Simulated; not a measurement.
# Co2NdB2, a composed functional: a self-consistent calculation at fixed positions

Program: an electronic-structure code (development build), plane waves with its own PAW datasets. The cell matches entry 1510999 of the Crystallography Open Database, at 1.016 times its volume per atom.

## Input

Lengths are in Å, energies in eV and positions fractional. Keys for the starting density, mixing and convergence are left out.

```yaml
crystal:
  lattice:
    - [0.0, 3.610667, 0.0]
    - [3.610667, 0.0, 0.0]
    - [1.805334, 1.805334, -4.944564]
  atoms:
    - { symbol: Co, position: [0.75, 0.25, 0.5] }
    - { symbol: Co, position: [0.25, 0.75, 0.5] }
    - { symbol: Nd, position: [0.0, 0.0, 0.0] }
    - { symbol: B, position: [0.375, 0.375, 0.25] }
    - { symbol: B, position: [0.625, 0.625, 0.75] }
kpoints:
  mp_grid: { grid: [3, 3, 2], shift: [0, 0, 0] }
magnetization:
  spin_polarized: false
scf:
  occupations: { method: methfessel_paxton, width: 0.1059 }
hamiltonian:
  pseudopotentials: { kind: paw }
  xc: { exchange: pbesol, correlation: pbesol, exx: { coeff: 0.245 } }
basis:
  ecutwfc: 420
```

## Result

The hybrid ran on the mesh above. Its free energy and density were then corrected to a 5×5×4 mesh, by adding the change that a PBEsol run showed between the two meshes.

- Free energy: -17767.8927 eV per cell, -3553.5785 eV per atom (its zero depends on the PAW datasets)
- Valence electrons: 54
- Spin: not polarised

Electrons near each atom are the smooth valence density's integral over a sphere (radii in Å: Co 1.39, Nd 1.40, B 1.15). The spheres may overlap, only waves up to 11 Å⁻¹ are summed, and the values aren't ionic charges.

| Atom | Electrons |
|---|---|
| Co 1 | 17.09 |
| Co 2 | 17.09 |
| Nd 3 | 11.58 |
| B 4 | 2.67 |
| B 5 | 2.67 |

Long-wave Fourier components of the smooth valence density, as its integral over the cell times exp(-iG·r), in electrons:

| h k l | d, Å | Re | Im |
|---|---|---|---|
| 0 0 1 | 4.945 | -20.1 | 0.00 |
| 1 0 0 | 3.392 | 5.23 | 0.00 |
| 0 1 0 | 3.392 | 5.24 | 0.00 |
| 0 1 1 | 3.392 | 5.23 | 0.00 |
| 1 0 1 | 3.392 | 5.23 | 0.00 |
| 1 -1 0 | 2.553 | -16.0 | 0.00 |
| 1 1 1 | 2.553 | -16.0 | 0.00 |
| 0 0 2 | 2.472 | 25.4 | 0.00 |
| 0 1 2 | 2.434 | 5.91 | 0.00 |
| 0 1 -1 | 2.434 | 5.95 | 0.00 |
| 1 0 -1 | 2.434 | 5.89 | 0.00 |
| 1 0 2 | 2.434 | 5.89 | 0.00 |
| 1 1 0 | 2.269 | 25.2 | 0.00 |
| 1 1 2 | 2.269 | 25.2 | 0.00 |

A later search on this cell and these settings reached a lower state, so the state above isn't the ground state.
